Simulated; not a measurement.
# La3HIn, PBE: a self-consistent calculation at fixed positions

Program: an electronic-structure code (development build), plane waves with its own PAW datasets. The cell is a known structure type with other elements put in, then strained and with its atoms displaced. It was generated, and needn't be a real material.

## Input

Lengths are in Å, energies in eV and positions fractional. Keys for the starting density, mixing and convergence are left out.

```yaml
crystal:
  lattice:
    - [5.077163, 0.032053, -0.100519]
    - [0.032053, 4.992342, 0.146981]
    - [-0.100519, 0.146981, 5.071454]
  atoms:
    - { symbol: La, position: [0.44472, 0.474055, 0.968174] }
    - { symbol: La, position: [0.052715, 0.44288, 0.46664] }
    - { symbol: La, position: [0.500072, 0.994489, 0.518617] }
    - { symbol: H, position: [0.568398, 0.402978, 0.454226] }
    - { symbol: In, position: [0.994927, 0.031754, 0.096545] }
kpoints:
  mp_grid: { grid: [4, 4, 4], shift: [0.0, 0.0, 0.5] }
magnetization:
  spin_polarized: false
scf:
  occupations: { method: gaussian, width: 0.0349 }
  lower_state_search: "off"
hamiltonian:
  pseudopotentials: { kind: paw }
  xc: pbe
basis:
  ecutwfc: 420
```

## Result

- Free energy: -24364.3643 eV per cell, -4872.8729 eV per atom (its zero depends on the PAW datasets)
- Energy extrapolated to zero smearing: -24364.3621 eV per cell
- Valence electrons: 47
- k-points at the start of the run: 32
- Spin: not polarised

Electrons near each atom are the smooth valence density's integral over a sphere (radii in Å: La 1.40, H 0.66, In 1.40). The spheres may overlap, only waves up to 11 Å⁻¹ are summed, and the values aren't ionic charges.

| Atom | Electrons |
|---|---|
| La 1 | 8.35 |
| La 2 | 8.43 |
| La 3 | 8.39 |
| H 4 | 0.67 |
| In 5 | 11.58 |

Long-wave Fourier components of the smooth valence density, as its integral over the cell times exp(-iG·r), in electrons:

| h k l | d, Å | Re | Im |
|---|---|---|---|
| 1 0 0 | 5.074 | 2.39 | -4.29 |
| 0 0 1 | 5.062 | 0.47 | -5.53 |
| 0 1 0 | 4.986 | 2.83 | -6.19 |
| 0 1 1 | 3.661 | 0.75 | -4.31 |
| 1 0 -1 | 3.658 | 3.17 | 7.36 |
| 1 1 0 | 3.582 | 3.47 | 0.95 |
| 1 -1 0 | 3.531 | 4.79 | 5.61 |
| 1 0 1 | 3.514 | 3.66 | -7.35 |
| 0 1 -1 | 3.452 | 3.61 | 3.85 |
| 1 -1 -1 | 2.995 | 15.2 | 3.47 |
| 1 1 1 | 2.943 | 15.1 | -2.47 |
| 1 1 -1 | 2.905 | 16.9 | 4.12 |
| 1 -1 1 | 2.806 | 15.9 | -2.95 |
| 2 0 0 | 2.537 | 14.0 | 0.10 |

This state isn't known to be the ground state.
